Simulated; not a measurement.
# Ag2Ge2Tb2, r2SCAN +U: a self-consistent calculation at fixed positions

Program: an electronic-structure code (development build), plane waves with its own PAW datasets. The cell is a known structure type with other elements put in, at an estimated volume. It was generated, and needn't be a real material.

## Input

Lengths are in Å, energies in eV and positions fractional. Keys for the starting density, mixing and convergence are left out.

```yaml
crystal:
  lattice:
    - [2.16743269, 3.75410184, 0.0]
    - [-2.16743269, 3.75410184, 0.0]
    - [0.0, 0.0, 7.94675874]
  atoms:
    - { symbol: Ag, position: [0.3333, 0.3334, 0.75] }
    - { symbol: Ag, position: [0.6666, 0.6667, 0.25] }
    - { symbol: Ge, position: [0.3333, 0.3334, 0.25] }
    - { symbol: Ge, position: [0.6666, 0.6667, 0.75] }
    - { symbol: Tb, position: [0.0, 0.0, 0.0], spin: 6.0 }
    - { symbol: Tb, position: [0.0, 0.0, 0.5], spin: -6.0 }
kpoints:
  mp_grid: { grid: [5, 5, 3], shift: [0.0, 0.0, 0.0] }
magnetization:
  spin_polarized: true
scf:
  occupations: { method: methfessel_paxton, width: 0.2148 }
hamiltonian:
  pseudopotentials: { kind: paw }
  xc: r2scan
  hubbard:
    projectors: all-electron-ortho-atomic
    sites: [{ species: Tb, l: f, u_eff: 2.79 }]
basis:
  ecutwfc: 500
```

## Result

- Free energy: -43730.8987 eV per cell, -7288.4831 eV per atom (its zero depends on the PAW datasets)
- Energy extrapolated to zero smearing: -43730.8998 eV per cell
- Valence electrons: 104
- k-points at the start of the run: 24
- Spin: collinear
- Total spin moment of the cell: about 0.0 μB

Electrons near each atom are the smooth valence density's integral over a sphere (radii in Å: Ag 1.40, Ge 1.40, Tb 1.40). The spheres may overlap, only waves up to 11 Å⁻¹ are summed, and the values aren't ionic charges. The spin moments are the program's own, from other spheres that don't overlap.

| Atom | Electrons | Spin moment, μB |
|---|---|---|
| Ag 1 | 18.37 | 0.00 |
| Ag 2 | 18.37 | 0.00 |
| Ge 3 | 13.22 | 0.00 |
| Ge 4 | 13.22 | 0.00 |
| Tb 5 | 16.64 | 6.14 |
| Tb 6 | 16.64 | -6.14 |

Long-wave Fourier components of the smooth valence density, as the integral over the cell of the density times exp(-iG·r), in electrons:

| h k l | d, Å | Re | Im |
|---|---|---|---|
| 0 0 2 | 3.973 | -24.6 | 0.00 |
| 0 1 0 | 3.754 | 1.15 | 0.01 |
| 1 0 0 | 3.754 | 1.15 | -0.01 |
| 1 1 0 | 3.754 | 1.16 | 0.00 |
| 0 1 1 | 3.394 | 5.68 | 0.00 |
| 0 1 -1 | 3.394 | -5.68 | 0.00 |
| 1 0 1 | 3.394 | 5.68 | 0.00 |
| 1 0 -1 | 3.394 | -5.68 | 0.00 |
| 1 1 1 | 3.394 | -5.68 | 0.00 |
| 1 1 -1 | 3.394 | 5.68 | 0.00 |
| 0 1 2 | 2.729 | 42.0 | -0.01 |
| 0 1 -2 | 2.729 | 42.0 | -0.01 |
| 1 0 2 | 2.729 | 42.0 | 0.01 |
| 1 0 -2 | 2.729 | 42.0 | 0.01 |

This state isn't known to be the ground state. An open f shell has many self-consistent states, and a run often ends in a higher one.
